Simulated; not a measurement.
# CoSe4SnF2, PBEsol +U with spin-orbit coupling: a self-consistent calculation at fixed positions

Program: an electronic-structure code (development build), plane waves with its own PAW datasets. The cell is a known structure type with other elements put in, then strained and with its atoms displaced. It was generated, and needn't be a real material.

## Input

Lengths are in Å, energies in eV and positions fractional. Keys for the starting density, mixing and convergence are left out.

```yaml
crystal:
  lattice:
    - [0.008883, 5.62949, 0.051862]
    - [5.671632, 0.008883, -0.020621]
    - [2.860842, 2.767419, -5.658809]
  atoms:
    - { symbol: Co, position: [0.024021, 0.023565, 0.988282], spin: 3, spin_axis: [0.41351, 0.4, -0.81793] }
    - { symbol: Se, position: [0.315078, 0.354488, 0.768384] }
    - { symbol: Se, position: [0.639735, 0.147406, 0.230353] }
    - { symbol: Se, position: [0.884961, 0.893344, 0.740478] }
    - { symbol: Se, position: [0.123705, 0.638789, 0.249398] }
    - { symbol: Sn, position: [0.522755, 0.54249, 0.965564] }
    - { symbol: F, position: [0.739462, 0.25679, 0.488069] }
    - { symbol: F, position: [0.232118, 0.768289, 0.477555] }
kpoints:
  mp_grid: { grid: [4, 4, 3], shift: [0.5, 0.0, 0.0] }
magnetization:
  noncollinear: true
  spin_orbit: true
scf:
  occupations: { method: fermi_dirac }
hamiltonian:
  pseudopotentials: { kind: paw_fr }
  xc: pbesol
  hubbard:
    projectors: all-electron-ortho-atomic
    sites: [{ species: Co, l: d, u_eff: 3.36 }]
basis:
  ecutwfc: 420
```

## Result

- Free energy: -34336.3625 eV per cell, -4292.0453 eV per atom (its zero depends on the PAW datasets)
- Energy extrapolated to zero smearing: -34336.2759 eV per cell
- Valence electrons: 109
- k-points at the start of the run: 48
- Spin: spinor wavefunctions
- Total spin moment of the cell: about (-0.2, 0.0, -1.3) μB

Electrons near each atom are the smooth valence density's integral over a sphere (radii in Å: Co 1.39, Se 1.40, Sn 1.40, F 0.96). The spheres may overlap, only waves up to 11 Å⁻¹ are summed, and the values aren't ionic charges. The spin moments are the program's own, under a smooth weight round each atom that overlaps its neighbours', so an atom can show some of a neighbour's spin and they needn't add up to the total.

| Atom | Electrons | Spin moment (x, y, z), μB |
|---|---|---|
| Co 1 | 16.81 | -0.22, 0.04, -1.80 |
| Se 2 | 15.11 | 0.00, 0.00, 0.03 |
| Se 3 | 14.80 | 0.01, -0.02, 0.12 |
| Se 4 | 14.93 | 0.00, 0.00, 0.04 |
| Se 5 | 14.78 | -0.01, -0.01, 0.07 |
| Sn 6 | 12.44 | 0.00, 0.00, -0.02 |
| F 7 | 6.55 | 0.01, -0.01, 0.13 |
| F 8 | 6.56 | 0.00, 0.00, 0.09 |

Eigenvalues of the Hubbard occupation matrices (spin and orbital together):

- Co 1 3d: 0.21 0.36 0.47 0.91 0.94 0.94 0.95 0.96 0.97 0.98

Long-wave Fourier components of the smooth valence density, as its integral over the cell times exp(-iG·r), in electrons:

| h k l | d, Å | Re | Im |
|---|---|---|---|
| 0 0 1 | 5.674 | 16.2 | 2.22 |
| 0 1 1 | 5.088 | 5.15 | -0.55 |
| 1 0 0 | 5.080 | 10.0 | -3.20 |
| 0 1 0 | 5.058 | 6.46 | -2.19 |
| 1 0 1 | 5.006 | 5.26 | 0.93 |
| 1 1 1 | 4.002 | 12.1 | -12.1 |
| 1 -1 0 | 3.989 | 11.5 | 1.08 |
| 1 -1 -1 | 3.291 | 37.2 | -46.0 |
| 1 1 0 | 3.282 | 31.8 | 36.5 |
| 1 1 2 | 3.258 | 34.4 | -44.4 |
| 1 -1 1 | 3.236 | 26.0 | 51.7 |
| 1 0 -1 | 3.166 | -0.59 | -3.63 |
| 0 1 2 | 3.158 | 3.56 | -3.80 |
| 0 1 -1 | 3.136 | 2.28 | -3.75 |

This state isn't known to be the ground state.
